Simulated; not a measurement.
# SmHf7O16, r2SCAN: a self-consistent calculation at fixed positions

Program: an electronic-structure code (development build), plane waves with its own PAW datasets. The cell is a crystal's, with a point defect. It was generated, and needn't be a real material.

## Input

Lengths are in Å, energies in eV and positions fractional. Keys for the starting density, mixing and convergence are left out.

```yaml
crystal:
  lattice:
    - [0.0, 5.08882335, 5.08882335]
    - [5.08882335, 0.0, 5.08882335]
    - [5.08882335, 5.08882335, 0.0]
  atoms:
    - { symbol: Sm, position: [0.0, 0.0, 0.0], spin: 5.0 }
    - { symbol: Hf, position: [0.0, 0.0, 0.5] }
    - { symbol: Hf, position: [0.0, 0.5, 0.0] }
    - { symbol: Hf, position: [0.0, 0.5, 0.5] }
    - { symbol: Hf, position: [0.5, 0.0, 0.0] }
    - { symbol: Hf, position: [0.5, 0.0, 0.5] }
    - { symbol: Hf, position: [0.5, 0.5, 0.0] }
    - { symbol: Hf, position: [0.5, 0.5, 0.5] }
    - { symbol: O, position: [0.126753084, 0.126753084, 0.126753084] }
    - { symbol: O, position: [0.126753084, 0.126753084, 0.619740749] }
    - { symbol: O, position: [0.126753084, 0.619740749, 0.126753084] }
    - { symbol: O, position: [0.125, 0.625, 0.625] }
    - { symbol: O, position: [0.619740749, 0.126753084, 0.126753084] }
    - { symbol: O, position: [0.625, 0.125, 0.625] }
    - { symbol: O, position: [0.625, 0.625, 0.125] }
    - { symbol: O, position: [0.625, 0.625, 0.625] }
    - { symbol: O, position: [0.375, 0.375, 0.375] }
    - { symbol: O, position: [0.375, 0.375, 0.875] }
    - { symbol: O, position: [0.375, 0.875, 0.375] }
    - { symbol: O, position: [0.380259251, 0.873246916, 0.873246916] }
    - { symbol: O, position: [0.875, 0.375, 0.375] }
    - { symbol: O, position: [0.873246916, 0.380259251, 0.873246916] }
    - { symbol: O, position: [0.873246916, 0.873246916, 0.380259251] }
    - { symbol: O, position: [0.873246916, 0.873246916, 0.873246916] }
kpoints:
  mp_grid: { grid: [3, 3, 3], shift: [0.0, 0.0, 0.0] }
magnetization:
  spin_polarized: true
scf:
  occupations: { method: gaussian, width: 0.0145 }
hamiltonian:
  pseudopotentials: { kind: paw }
  xc: r2scan
basis:
  ecutwfc: 500
total_charge: -1
```

## Result

- Free energy: -127515.3651 eV per cell, -5313.1402 eV per atom (its zero depends on the PAW datasets)
- Energy extrapolated to zero smearing: -127515.3651 eV per cell
- Valence electrons: 295
- k-points at the start of the run: 14 (the crystal's symmetry wasn't imposed)
- Spin: collinear

Electrons near each atom are the smooth valence density's integral over a sphere (radii in Å: Sm 1.40, Hf 1.40, O 0.95). The spheres may overlap, only waves up to 11 Å⁻¹ are summed, and the values aren't ionic charges. The spin moments are the program's own, from other spheres that don't overlap.

| Atom | Electrons | Spin moment, μB |
|---|---|---|
| Sm 1 | 14.20 | 4.85 |
| Hf 2 | 24.11 | 0.00 |
| Hf 3 | 24.11 | 0.00 |
| Hf 4 | 24.11 | 0.00 |
| Hf 5 | 24.11 | 0.00 |
| Hf 6 | 24.11 | 0.00 |
| Hf 7 | 24.11 | 0.00 |
| Hf 8 | 24.10 | 0.00 |
| O 9 | 5.87 | -0.01 |
| O 10 | 5.87 | -0.01 |
| O 11 | 5.87 | -0.01 |
| O 12 | 5.86 | 0.00 |
| O 13 | 5.87 | -0.01 |
| O 14 | 5.86 | 0.00 |
| O 15 | 5.86 | 0.00 |
| O 16 | 5.86 | 0.00 |
| O 17 | 5.86 | 0.00 |
| O 18 | 5.86 | 0.00 |
| O 19 | 5.86 | 0.00 |
| O 20 | 5.87 | -0.01 |
| O 21 | 5.86 | 0.00 |
| O 22 | 5.87 | -0.01 |
| O 23 | 5.87 | -0.01 |
| O 24 | 5.87 | -0.01 |

Long-wave Fourier components of the smooth valence density, as its integral over the cell times exp(-iG·r), in electrons:

| h k l | d, Å | Re | Im |
|---|---|---|---|
| 0 0 1 | 5.876 | -10.1 | 0.00 |
| 0 1 0 | 5.876 | -10.1 | 0.00 |
| 1 0 0 | 5.876 | -10.1 | 0.00 |
| 1 1 1 | 5.876 | -10.1 | 0.00 |
| 0 1 1 | 5.089 | -10.5 | 0.00 |
| 1 0 1 | 5.089 | -10.5 | 0.00 |
| 1 1 0 | 5.089 | -10.5 | 0.00 |
| 0 1 -1 | 3.598 | -8.90 | 0.00 |
| 1 0 -1 | 3.598 | -8.90 | 0.00 |
| 1 1 2 | 3.598 | -8.90 | 0.00 |
| 1 -1 0 | 3.598 | -8.90 | 0.00 |
| 1 2 1 | 3.598 | -8.90 | 0.00 |
| 2 1 1 | 3.598 | -8.90 | 0.00 |
| 0 1 2 | 3.069 | -8.80 | 0.00 |

This state isn't known to be the ground state. An open f shell has many self-consistent states, and a run often ends in a higher one.
